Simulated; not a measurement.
# GdS2Rb, r2SCAN: a self-consistent calculation at fixed positions

Program: an electronic-structure code (development build), plane waves with its own PAW datasets. The cell is a slab in vacuum. It was generated, and needn't be a real material.

## Input

Lengths are in Å, energies in eV and positions fractional. Keys for the starting density, mixing and convergence are left out.

```yaml
crystal:
  lattice:
    - [7.767051, 0.0, 0.0]
    - [0.036352, 3.935552, 0.0]
    - [0.0, 0.0, 11.555538]
  atoms:
    - { symbol: Gd, position: [0.464196, 0.387308, 0.081889] }
    - { symbol: S, position: [0.60331, 0.889081, 0.200273] }
    - { symbol: S, position: [0.208927, 0.392385, 0.229081] }
    - { symbol: Rb, position: [0.95117, 0.833802, 0.051877] }
kpoints:
  mp_grid: { grid: [3, 5, 1], shift: [0.5, 0.5, 0.0] }
magnetization:
  spin_polarized: false
scf:
  occupations: { method: gaussian, width: 0.0688 }
  lower_state_search: standard
hamiltonian:
  pseudopotentials: { kind: paw }
  xc: r2scan
basis:
  ecutwfc: 500
```

## Result

- Free energy: -14430.5295 eV per cell, -3607.6324 eV per atom (its zero depends on the PAW datasets)
- Energy extrapolated to zero smearing: -14430.5228 eV per cell
- Valence electrons: 39
- k-points at the start of the run: 8
- Spin: not polarised

Electrons near each atom are the smooth valence density's integral over a sphere (radii in Å: Gd 1.40, S 1.32, Rb 1.40). The spheres may overlap, only waves up to 11 Å⁻¹ are summed, and the values aren't ionic charges.

| Atom | Electrons |
|---|---|
| Gd 1 | 15.92 |
| S 2 | 5.28 |
| S 3 | 5.10 |
| Rb 4 | 7.46 |

Long-wave Fourier components of the smooth valence density, as the integral over the cell of the density times exp(-iG·r), in electrons:

| h k l | d, Å | Re | Im |
|---|---|---|---|
| 0 0 1 | 11.556 | 25.1 | -22.7 |
| 1 0 0 | 7.767 | -11.4 | -3.28 |
| 1 0 1 | 6.446 | -10.7 | 7.24 |
| 1 0 -1 | 6.446 | -4.69 | -8.47 |
| 0 0 2 | 5.778 | 4.38 | -21.6 |
| 1 0 2 | 4.636 | -1.60 | 11.7 |
| 1 0 -2 | 4.636 | 0.62 | -7.97 |
| 0 1 0 | 3.936 | -6.86 | -3.38 |
| 2 0 0 | 3.883 | 13.5 | 3.02 |
| 0 0 3 | 3.852 | -1.18 | -11.9 |
| 0 1 1 | 3.725 | -7.62 | 1.74 |
| 0 1 -1 | 3.725 | -2.55 | -6.10 |
| 2 0 1 | 3.681 | 12.1 | 1.37 |
| 2 0 -1 | 3.681 | 14.9 | 10.6 |

This state isn't known to be the ground state. Spin polarisation was switched off, and a magnetic state may lie much lower.
